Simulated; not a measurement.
# S6Lu3Cs3, r2SCAN: a self-consistent calculation at fixed positions

Program: an electronic-structure code (development build), plane waves with its own PAW datasets. The cell is a slab in vacuum. It was generated, and needn't be a real material.

## Input

Lengths are in Å, energies in eV and positions fractional. Keys for the starting density, mixing and convergence are left out.

```yaml
crystal:
  lattice:
    - [7.962972, 0.0, 0.0]
    - [-0.87415, -3.752693, 0.0]
    - [0.0, 0.0, 21.099656]
  atoms:
    - { symbol: S, position: [0.602007, 0.688432, 0.13937] }
    - { symbol: S, position: [0.529168, 0.227521, 0.324466] }
    - { symbol: S, position: [0.503242, 0.739172, 0.48891] }
    - { symbol: S, position: [0.246756, 0.008936, 0.056364] }
    - { symbol: S, position: [0.173929, 0.535856, 0.239034] }
    - { symbol: S, position: [0.099417, 0.038908, 0.404301] }
    - { symbol: Lu, position: [0.509173, 0.552921, 0.024122] }
    - { symbol: Lu, position: [0.376268, 0.092119, 0.198801] }
    - { symbol: Lu, position: [0.320355, 0.594884, 0.376783] }
    - { symbol: Cs, position: [0.927442, 0.32794, 0.126418] }
    - { symbol: Cs, position: [0.846298, 0.841034, 0.290136] }
    - { symbol: Cs, position: [0.782705, 0.351155, 0.450099] }
kpoints:
  mp_grid: { grid: [3, 5, 1], shift: [0.5, 0.0, 0.0] }
magnetization:
  spin_polarized: false
scf:
  occupations: { method: fermi_dirac }
  lower_state_search: "off"
hamiltonian:
  pseudopotentials: { kind: paw }
  xc: r2scan
basis:
  ecutwfc: 500
```

## Result

- Free energy: -66740.0936 eV per cell, -5561.6745 eV per atom (its zero depends on the PAW datasets)
- Energy extrapolated to zero smearing: -66739.9886 eV per cell
- Valence electrons: 138
- k-points at the start of the run: 8
- Spin: not polarised

Electrons near each atom are the smooth valence density's integral over a sphere (radii in Å: S 1.32, Lu 1.40, Cs 1.40). The spheres may overlap, only waves up to 11 Å⁻¹ are summed, and the values aren't ionic charges.

| Atom | Electrons |
|---|---|
| S 1 | 5.42 |
| S 2 | 5.41 |
| S 3 | 5.12 |
| S 4 | 5.25 |
| S 5 | 5.45 |
| S 6 | 5.42 |
| Lu 7 | 22.68 |
| Lu 8 | 22.72 |
| Lu 9 | 22.80 |
| Cs 10 | 6.74 |
| Cs 11 | 6.74 |
| Cs 12 | 6.75 |

Long-wave Fourier components of the smooth valence density, as the integral over the cell of the density times exp(-iG·r), in electrons:

| h k l | d, Å | Re | Im |
|---|---|---|---|
| 0 0 1 | 21.100 | 6.35 | -83.4 |
| 0 0 2 | 10.550 | 5.56 | 3.58 |
| 1 0 0 | 7.755 | -45.2 | -28.6 |
| 1 0 1 | 7.279 | -41.3 | 24.0 |
| 1 0 -1 | 7.279 | 7.59 | -16.4 |
| 0 0 3 | 7.033 | 11.0 | -26.7 |
| 1 0 2 | 6.249 | -4.49 | 18.3 |
| 1 0 -2 | 6.249 | -21.7 | 5.91 |
| 0 0 4 | 5.275 | 1.60 | 8.27 |
| 1 0 3 | 5.210 | -14.9 | -0.01 |
| 1 0 -3 | 5.210 | -7.77 | -11.2 |
| 1 0 4 | 4.362 | -2.87 | 12.4 |
| 1 0 -4 | 4.362 | -27.0 | 11.2 |
| 0 0 5 | 4.220 | 37.9 | -5.66 |

This state isn't known to be the ground state.
